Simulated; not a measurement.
# Rb2F6Ge, a composed functional: a self-consistent calculation at fixed positions

Program: an electronic-structure code (development build), plane waves with its own PAW datasets. The cell is strained, with displaced atoms. It was generated, and needn't be a real material.

## Input

Lengths are in Å, energies in eV and positions fractional. Keys for the starting density, mixing and convergence are left out.

```yaml
crystal:
  lattice:
    - [5.734712, -0.006036, -0.006423]
    - [-2.872584, 5.007041, 0.016357]
    - [-0.005286, 0.012492, 4.733828]
  atoms:
    - { symbol: Rb, position: [0.331691, 0.668921, 0.694015] }
    - { symbol: Rb, position: [0.654013, 0.341156, 0.296618] }
    - { symbol: F, position: [0.143933, 0.852378, 0.216489] }
    - { symbol: F, position: [0.132002, 0.288336, 0.196718] }
    - { symbol: F, position: [0.707576, 0.849395, 0.216567] }
    - { symbol: F, position: [0.865406, 0.157104, 0.782999] }
    - { symbol: F, position: [0.296486, 0.152388, 0.78554] }
    - { symbol: F, position: [0.849337, 0.703573, 0.782469] }
    - { symbol: Ge, position: [0.99824, 0.007508, 0.998717] }
kpoints:
  mp_grid: { grid: [2, 2, 3], shift: [0, 0, 0] }
magnetization:
  spin_polarized: false
scf:
  occupations: { method: gaussian, width: 0.0325 }
hamiltonian:
  pseudopotentials: { kind: paw }
  xc: { preset: r2scan0, exx: 0.179 }
basis:
  ecutwfc: 500
```

## Result

The hybrid ran on the mesh above. Its free energy and density were then corrected to a 4×4×4 mesh, by adding the change that an r2SCAN run showed between the two meshes.

- Free energy: -15723.9543 eV per cell, -1747.1060 eV per atom (its zero depends on the PAW datasets)
- Valence electrons: 74
- k-points at the start of the run: 8
- Spin: not polarised

Electrons near each atom are the smooth valence density's integral over a sphere (radii in Å: Rb 1.40, F 0.96, Ge 1.40). The spheres may overlap, only waves up to 11 Å⁻¹ are summed, and the values aren't ionic charges.

| Atom | Electrons |
|---|---|
| Rb 1 | 7.47 |
| Rb 2 | 7.47 |
| F 3 | 6.79 |
| F 4 | 6.87 |
| F 5 | 6.81 |
| F 6 | 6.84 |
| F 7 | 6.81 |
| F 8 | 6.78 |
| Ge 9 | 15.82 |

Long-wave Fourier components of the smooth valence density, as its integral over the cell times exp(-iG·r), in electrons:

| h k l | d, Å | Re | Im |
|---|---|---|---|
| 0 1 0 | 5.004 | 16.5 | -0.65 |
| 1 -1 0 | 4.980 | 18.0 | 0.37 |
| 1 0 0 | 4.971 | 17.6 | 0.11 |
| 0 0 1 | 4.734 | 16.2 | 0.20 |
| 0 1 1 | 3.448 | 13.5 | -1.91 |
| 1 -1 -1 | 3.439 | 15.3 | 1.17 |
| 0 1 -1 | 3.430 | 13.7 | -1.28 |
| 1 0 1 | 3.429 | 15.7 | 0.05 |
| 1 0 -1 | 3.427 | 13.2 | -0.39 |
| 1 -1 1 | 3.423 | 12.9 | 0.87 |
| 1 -2 0 | 2.886 | 7.50 | 1.43 |
| 1 1 0 | 2.881 | 7.78 | -1.51 |
| 2 -1 0 | 2.867 | 7.89 | 3.06 |
| 0 2 0 | 2.502 | -9.56 | -0.83 |

This state isn't known to be the ground state.
